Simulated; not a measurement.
# Br3AlCs, r2SCAN: a self-consistent calculation at fixed positions

Program: an electronic-structure code (development build), plane waves with its own PAW datasets. The cell is a known structure type with other elements put in, then strained and with its atoms displaced. It was generated, and needn't be a real material.

## Input

Lengths are in Å, energies in eV and positions fractional. Keys for the starting density, mixing and convergence are left out.

```yaml
crystal:
  lattice:
    - [5.476538, -0.074626, -0.085299]
    - [-0.074626, 5.637145, -0.101196]
    - [-0.085299, -0.101196, 5.444999]
  atoms:
    - { symbol: Br, position: [0.950829, 0.486726, 0.510609] }
    - { symbol: Br, position: [0.50247, 0.992838, 0.516641] }
    - { symbol: Br, position: [0.501964, 0.49806, 0.035204] }
    - { symbol: Al, position: [0.492771, 0.507444, 0.486432] }
    - { symbol: Cs, position: [0.022635, 0.022467, 0.041141] }
kpoints:
  mp_grid: { grid: [4, 3, 4], shift: [0.0, 0.0, 0.0] }
magnetization:
  spin_polarized: false
scf:
  occupations: { method: fermi_dirac }
  lower_state_search: "off"
hamiltonian:
  pseudopotentials: { kind: paw }
  xc: r2scan
basis:
  ecutwfc: 500
```

## Result

- Free energy: -14611.4725 eV per cell, -2922.2945 eV per atom (its zero depends on the PAW datasets)
- Energy extrapolated to zero smearing: -14611.4552 eV per cell
- Valence electrons: 33
- k-points at the start of the run: 26
- Spin: not polarised

Electrons near each atom are the smooth valence density's integral over a sphere (radii in Å: Br 1.40, Al 1.40, Cs 1.40). The spheres may overlap, only waves up to 11 Å⁻¹ are summed, and the values aren't ionic charges.

| Atom | Electrons |
|---|---|
| Br 1 | 6.12 |
| Br 2 | 6.10 |
| Br 3 | 6.13 |
| Al 4 | 1.80 |
| Cs 5 | 6.67 |

Long-wave Fourier components of the smooth valence density, as its integral over the cell times exp(-iG·r), in electrons:

| h k l | d, Å | Re | Im |
|---|---|---|---|
| 0 1 0 | 5.633 | -0.97 | -1.09 |
| 1 0 0 | 5.473 | -1.26 | 0.85 |
| 0 0 1 | 5.440 | -1.24 | -1.97 |
| 0 1 -1 | 3.988 | 1.36 | -0.60 |
| 1 -1 0 | 3.981 | 1.38 | -0.71 |
| 1 0 -1 | 3.921 | 1.58 | -1.58 |
| 1 1 0 | 3.872 | 1.33 | -2.97 |
| 0 1 1 | 3.842 | 0.92 | -0.51 |
| 1 0 1 | 3.798 | 1.02 | -2.10 |
| 1 1 -1 | 3.229 | 12.2 | 2.61 |
| 1 -1 1 | 3.217 | 12.3 | -1.78 |
| 1 -1 -1 | 3.208 | 12.2 | 2.60 |
| 1 1 1 | 3.085 | 11.0 | -1.57 |
| 0 2 0 | 2.816 | 10.3 | -0.01 |

This state isn't known to be the ground state.
